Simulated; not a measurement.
# FSi2Ag2, r2SCAN: a self-consistent calculation at fixed positions

Program: an electronic-structure code (development build), plane waves with its own PAW datasets. The cell is a known structure type with other elements put in, at an estimated volume. It was generated, and needn't be a real material.

## Input

Lengths are in Å, energies in eV and positions fractional. Keys for the starting density, mixing and convergence are left out.

```yaml
crystal:
  lattice:
    - [0.0, 3.91204, 0.0]
    - [3.91204, 0.0, 0.0]
    - [1.95602, 1.95602, -5.078415]
  atoms:
    - { symbol: F, position: [0.0, 0.0, 0.0] }
    - { symbol: Si, position: [0.3963, 0.3963, 0.2074] }
    - { symbol: Si, position: [0.6037, 0.6037, 0.7926] }
    - { symbol: Ag, position: [0.75, 0.25, 0.5] }
    - { symbol: Ag, position: [0.25, 0.75, 0.5] }
kpoints:
  mp_grid: { grid: [5, 5, 4], shift: [0.5, 0.5, 0.0] }
magnetization:
  spin_polarized: false
scf:
  occupations: { method: fermi_dirac, width: 0.0242 }
  lower_state_search: "off"
hamiltonian:
  pseudopotentials: { kind: paw }
  xc: r2scan
basis:
  ecutwfc: 500
```

## Result

- Free energy: -17291.6249 eV per cell, -3458.3250 eV per atom (its zero depends on the PAW datasets)
- Energy extrapolated to zero smearing: -17291.6205 eV per cell
- Valence electrons: 53
- k-points at the start of the run: 33
- Spin: not polarised

Electrons near each atom are the smooth valence density's integral over a sphere (radii in Å: F 0.96, Si 1.40, Ag 1.40). The spheres may overlap, only waves up to 11 Å⁻¹ are summed, and the values aren't ionic charges.

| Atom | Electrons |
|---|---|
| F 1 | 6.63 |
| Si 2 | 3.63 |
| Si 3 | 3.63 |
| Ag 4 | 18.44 |
| Ag 5 | 18.44 |

Long-wave Fourier components of the smooth valence density, as its integral over the cell times exp(-iG·r), in electrons:

| h k l | d, Å | Re | Im |
|---|---|---|---|
| 0 0 1 | 5.078 | -24.6 | 0.00 |
| 0 1 0 | 3.651 | 3.47 | 0.00 |
| 0 1 1 | 3.651 | 3.47 | 0.00 |
| 1 0 0 | 3.651 | 3.47 | 0.00 |
| 1 0 1 | 3.651 | 3.47 | 0.00 |
| 1 1 1 | 2.766 | -16.6 | 0.00 |
| 1 -1 0 | 2.766 | -16.6 | 0.00 |
| 0 1 2 | 2.560 | 5.44 | 0.00 |
| 0 1 -1 | 2.560 | 5.44 | 0.00 |
| 1 0 2 | 2.560 | 5.44 | 0.00 |
| 1 0 -1 | 2.560 | 5.44 | 0.00 |
| 0 0 2 | 2.539 | 26.1 | 0.00 |
| 1 1 0 | 2.429 | 26.1 | 0.00 |
| 1 1 2 | 2.429 | 26.1 | 0.00 |

This state isn't known to be the ground state.
